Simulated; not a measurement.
# Ga3Mg3Ce3, a composed functional: a self-consistent calculation at fixed positions

Program: an electronic-structure code (development build), plane waves with its own PAW datasets. The cell is strained, with displaced atoms. It was generated, and needn't be a real material.

## Input

Lengths are in Å, energies in eV and positions fractional. Keys for the starting density, mixing and convergence are left out.

```yaml
crystal:
  lattice:
    - [3.547065, 6.41318, 0.260597]
    - [-3.92724, 6.632674, 0.164501]
    - [0.058063, 0.148295, 4.459799]
  atoms:
    - { symbol: Ga, position: [0.016297, 0.965839, 0.955137] }
    - { symbol: Ga, position: [0.342379, 0.361242, 0.468571] }
    - { symbol: Ga, position: [0.677593, 0.643288, 0.482101] }
    - { symbol: Mg, position: [0.778201, 0.245714, 0.459022] }
    - { symbol: Mg, position: [0.246242, 0.949715, 0.42937] }
    - { symbol: Mg, position: [0.030653, 0.751719, 0.488549] }
    - { symbol: Ce, position: [0.378576, 0.594947, 0.038702] }
    - { symbol: Ce, position: [0.613494, 0.945449, 0.035715] }
    - { symbol: Ce, position: [0.981689, 0.445565, 0.083132] }
kpoints:
  mp_grid: { grid: [3, 3, 4], shift: [0.0, 0.5, 0.5] }
magnetization:
  spin_polarized: false
scf:
  occupations: { method: fermi_dirac }
  lower_state_search: "off"
hamiltonian:
  pseudopotentials: { kind: paw }
  xc: { exchange: pbe, correlation: vwn5 }
basis:
  ecutwfc: 420
```

## Result

- Free energy: -37189.1236 eV per cell, -4132.1248 eV per atom (its zero depends on the PAW datasets)
- Energy extrapolated to zero smearing: -37188.7461 eV per cell
- Valence electrons: 105
- k-points at the start of the run: 18
- Spin: not polarised

Electrons near each atom are the smooth valence density's integral over a sphere (radii in Å: Ga 1.40, Mg 1.40, Ce 1.40). The spheres may overlap, only waves up to 11 Å⁻¹ are summed, and the values aren't ionic charges.

| Atom | Electrons |
|---|---|
| Ga 1 | 12.22 |
| Ga 2 | 12.16 |
| Ga 3 | 12.32 |
| Mg 4 | 8.97 |
| Mg 5 | 9.10 |
| Mg 6 | 9.19 |
| Ce 7 | 9.52 |
| Ce 8 | 9.39 |
| Ce 9 | 9.47 |

Long-wave Fourier components of the smooth valence density, as its integral over the cell times exp(-iG·r), in electrons:

| h k l | d, Å | Re | Im |
|---|---|---|---|
| 0 1 0 | 6.647 | -2.50 | 11.1 |
| 1 1 0 | 6.503 | 9.09 | 1.79 |
| 1 0 0 | 6.312 | 6.17 | -1.66 |
| 0 0 1 | 4.451 | -13.8 | -14.1 |
| 1 2 0 | 3.850 | 17.7 | -3.32 |
| 1 1 1 | 3.793 | -1.93 | 5.14 |
| 1 0 1 | 3.739 | 5.33 | 2.29 |
| 1 -1 0 | 3.731 | 10.7 | -4.75 |
| 0 1 1 | 3.713 | 9.70 | 7.56 |
| 0 1 -1 | 3.684 | 12.2 | -1.47 |
| 2 1 0 | 3.655 | 22.4 | -4.68 |
| 1 1 -1 | 3.564 | 4.07 | -1.58 |
| 1 0 -1 | 3.544 | 8.49 | -2.67 |
| 0 2 0 | 3.323 | 6.24 | 10.1 |

This state isn't known to be the ground state.
